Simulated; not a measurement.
# W2O6, a composed functional: a self-consistent calculation at fixed positions

Program: an electronic-structure code (development build), plane waves with its own PAW datasets. The cell matches entry 1521533 of the Crystallography Open Database, at 0.993 times its volume per atom.

## Input

Lengths are in Å, energies in eV and positions fractional. Keys for the starting density, mixing and convergence are left out.

```yaml
crystal:
  lattice:
    - [5.291439, 0.0, 0.0]
    - [0.0, 5.291439, 0.0]
    - [0.0, 0.0, 3.926148]
  atoms:
    - { symbol: W, position: [0.25, 0.25, 0.9336] }
    - { symbol: W, position: [0.75, 0.75, 0.0664] }
    - { symbol: O, position: [0.0, 0.0, 0.0] }
    - { symbol: O, position: [0.5, 0.0, 0.0] }
    - { symbol: O, position: [0.5, 0.5, 0.0] }
    - { symbol: O, position: [0.0, 0.5, 0.0] }
    - { symbol: O, position: [0.25, 0.25, 0.494] }
    - { symbol: O, position: [0.75, 0.75, 0.506] }
kpoints:
  mp_grid: { grid: [2, 2, 3], shift: [0, 0, 0] }
magnetization:
  spin_polarized: false
scf:
  occupations: { method: cold, width: 0.0205 }
hamiltonian:
  pseudopotentials: { kind: paw }
  xc:
    exchange: pbe
    correlation: pbe
    exx: { coeff: 0.403, omega: 0.196 }
basis:
  ecutwfc: 420
```

## Result

The hybrid ran on the mesh above. Its free energy and density were then corrected to a 4×4×5 mesh, by adding the change that a PBE run showed between the two meshes.

- Free energy: -24176.8353 eV per cell, -3022.1044 eV per atom (its zero depends on the PAW datasets)
- Valence electrons: 64
- k-points at the start of the run: 6
- Spin: not polarised

Electrons near each atom are the smooth valence density's integral over a sphere (radii in Å: W 1.40, O 0.95). The spheres may overlap, only waves up to 11 Å⁻¹ are summed, and the values aren't ionic charges.

| Atom | Electrons |
|---|---|
| W 1 | 13.66 |
| W 2 | 13.66 |
| O 3 | 5.89 |
| O 4 | 5.89 |
| O 5 | 5.89 |
| O 6 | 5.89 |
| O 7 | 5.88 |
| O 8 | 5.88 |

Long-wave Fourier components of the smooth valence density, as its integral over the cell times exp(-iG·r), in electrons:

| h k l | d, Å | Re | Im |
|---|---|---|---|
| 0 0 1 | 3.926 | 26.5 | 0.00 |
| 1 1 0 | 3.742 | -27.1 | 0.00 |
| 1 -1 0 | 3.742 | 27.1 | 0.00 |
| 0 1 1 | 3.153 | 5.73 | 0.00 |
| 0 1 -1 | 3.153 | -5.73 | 0.00 |
| 1 0 1 | 3.153 | 5.73 | 0.00 |
| 1 0 -1 | 3.153 | -5.73 | 0.00 |
| 1 1 1 | 2.709 | -2.92 | 0.00 |
| 1 1 -1 | 2.709 | -2.92 | 0.00 |
| 1 -1 1 | 2.709 | 2.92 | 0.00 |
| 1 -1 -1 | 2.709 | 2.92 | 0.00 |
| 0 2 0 | 2.646 | -3.68 | 0.00 |
| 2 0 0 | 2.646 | -3.68 | 0.00 |
| 0 2 1 | 2.194 | 12.2 | 0.00 |

This state isn't known to be the ground state.
